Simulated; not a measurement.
# Sr4S2C8, PBE: a self-consistent calculation at fixed positions

Program: an electronic-structure code (development build), plane waves with its own PAW datasets. The cell is a known structure type with other elements put in, at an estimated volume. It was generated, and needn't be a real material.

## Input

Lengths are in Å, energies in eV and positions fractional. Keys for the starting density, mixing and convergence are left out.

```yaml
crystal:
  lattice:
    - [3.042724, 4.515415, 0.0]
    - [3.042724, -4.515415, 0.0]
    - [0.0, 0.0, -6.864173]
  atoms:
    - { symbol: Sr, position: [0.5, 0.5, 0.0] }
    - { symbol: Sr, position: [0.5, 0.5, 0.5] }
    - { symbol: Sr, position: [0.195, 0.805, 0.75] }
    - { symbol: Sr, position: [0.805, 0.195, 0.25] }
    - { symbol: S, position: [0.857, 0.143, 0.75] }
    - { symbol: S, position: [0.143, 0.857, 0.25] }
    - { symbol: C, position: [0.246, 0.754, 0.4425] }
    - { symbol: C, position: [0.754, 0.246, 0.9425] }
    - { symbol: C, position: [0.754, 0.246, 0.5575] }
    - { symbol: C, position: [0.246, 0.754, 0.0575] }
    - { symbol: C, position: [0.7354, 0.8134, 0.75] }
    - { symbol: C, position: [0.2646, 0.1866, 0.25] }
    - { symbol: C, position: [0.8134, 0.7354, 0.25] }
    - { symbol: C, position: [0.1866, 0.2646, 0.75] }
kpoints:
  mp_grid: { grid: [4, 4, 3], shift: [0.5, 0.5, 0.0] }
magnetization:
  spin_polarized: false
scf:
  occupations: { method: fermi_dirac }
  lower_state_search: "off"
hamiltonian:
  pseudopotentials: { kind: paw }
  xc: pbe
basis:
  ecutwfc: 420
```

## Result

- Free energy: -17961.8889 eV per cell, -1282.9921 eV per atom (its zero depends on the PAW datasets)
- Energy extrapolated to zero smearing: -17961.7540 eV per cell
- Valence electrons: 84
- k-points at the start of the run: 12
- Spin: not polarised

Electrons near each atom are the smooth valence density's integral over a sphere (radii in Å: Sr 1.40, S 1.32, C 1.06). The spheres may overlap, only waves up to 11 Å⁻¹ are summed, and the values aren't ionic charges.

| Atom | Electrons |
|---|---|
| Sr 1 | 8.55 |
| Sr 2 | 8.55 |
| Sr 3 | 8.53 |
| Sr 4 | 8.53 |
| S 5 | 7.55 |
| S 6 | 7.55 |
| C 7 | 3.98 |
| C 8 | 3.98 |
| C 9 | 3.98 |
| C 10 | 3.98 |
| C 11 | 3.90 |
| C 12 | 3.90 |
| C 13 | 3.90 |
| C 14 | 3.90 |

Long-wave Fourier components of the smooth valence density, as its integral over the cell times exp(-iG·r), in electrons:

| h k l | d, Å | Re | Im |
|---|---|---|---|
| 0 1 0 | 5.047 | -2.09 | 0.00 |
| 1 0 0 | 5.047 | -2.09 | 0.00 |
| 0 1 1 | 4.066 | -1.53 | 0.00 |
| 0 1 -1 | 4.066 | 1.53 | 0.00 |
| 1 0 1 | 4.066 | 1.53 | 0.00 |
| 1 0 -1 | 4.066 | -1.53 | 0.00 |
| 1 -1 1 | 3.772 | -4.71 | 0.00 |
| 1 -1 -1 | 3.772 | 4.71 | 0.00 |
| 0 0 2 | 3.432 | -8.61 | 0.00 |
| 1 1 0 | 3.043 | 24.7 | 0.00 |
| 0 1 2 | 2.838 | -15.7 | 0.00 |
| 0 1 -2 | 2.838 | -15.7 | 0.00 |
| 1 0 2 | 2.838 | -15.7 | 0.00 |
| 1 0 -2 | 2.838 | -15.7 | 0.00 |

This state isn't known to be the ground state.
